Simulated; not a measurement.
# CaCN2, revPBE: a self-consistent calculation at fixed positions

Program: an electronic-structure code (development build), plane waves with its own PAW datasets. The cell is strained, with displaced atoms. It was generated, and needn't be a real material.

## Input

Lengths are in Å, energies in eV and positions fractional. Keys for the starting density, mixing and convergence are left out.

```yaml
crystal:
  lattice:
    - [1.53052, -3.492254, -0.027604]
    - [-0.034526, 1.989779, -3.15674]
    - [3.687985, 3.3816, 0.011715]
  atoms:
    - { symbol: Ca, position: [0.986365, 0.983645, 0.985236] }
    - { symbol: C, position: [0.486217, 0.492947, 0.499289] }
    - { symbol: "N", position: [0.372527, 0.626007, 0.10386] }
    - { symbol: "N", position: [0.615201, 0.382211, 0.878328] }
kpoints:
  mp_grid: { grid: [6, 6, 4], shift: [0.0, 0.5, 0.5] }
magnetization:
  spin_polarized: false
scf:
  occupations: { method: methfessel_paxton, width: 0.1963 }
  lower_state_search: "off"
hamiltonian:
  pseudopotentials: { kind: paw }
  xc: revpbe
basis:
  ecutwfc: 420
```

## Result

- Free energy: -2835.6569 eV per cell, -708.9142 eV per atom (its zero depends on the PAW datasets)
- Energy extrapolated to zero smearing: -2835.6578 eV per cell
- Valence electrons: 24
- k-points at the start of the run: 72
- Spin: not polarised

Electrons near each atom are the smooth valence density's integral over a sphere (radii in Å: Ca 1.40, C 1.06, N 1.02). The spheres may overlap, only waves up to 11 Å⁻¹ are summed, and the values aren't ionic charges.

| Atom | Electrons |
|---|---|
| Ca 1 | 8.98 |
| C 2 | 3.24 |
| N 3 | 4.58 |
| N 4 | 4.63 |

Long-wave Fourier components of the smooth valence density, as the integral over the cell of the density times exp(-iG·r), in electrons:

| h k l | d, Å | Re | Im |
|---|---|---|---|
| 0 0 1 | 4.602 | 10.9 | 1.03 |
| 1 0 0 | 3.274 | -1.49 | 0.12 |
| 0 1 0 | 3.170 | -1.43 | 0.64 |
| 1 -1 -1 | 3.130 | -0.71 | -0.77 |
| 1 -1 0 | 2.991 | 8.08 | 0.01 |
| 0 1 1 | 2.955 | 6.98 | 1.17 |
| 1 0 -1 | 2.939 | 7.06 | 0.14 |
| 1 0 1 | 2.460 | 0.84 | 0.48 |
| 0 1 -1 | 2.364 | 0.87 | 0.54 |
| 1 -1 -2 | 2.314 | 0.77 | -0.61 |
| 0 0 2 | 2.301 | 6.59 | 0.91 |
| 1 -1 1 | 2.152 | 5.94 | 0.64 |
| 0 1 2 | 2.114 | 5.18 | 1.28 |
| 1 0 -2 | 2.073 | 5.18 | -0.68 |

This state isn't known to be the ground state.
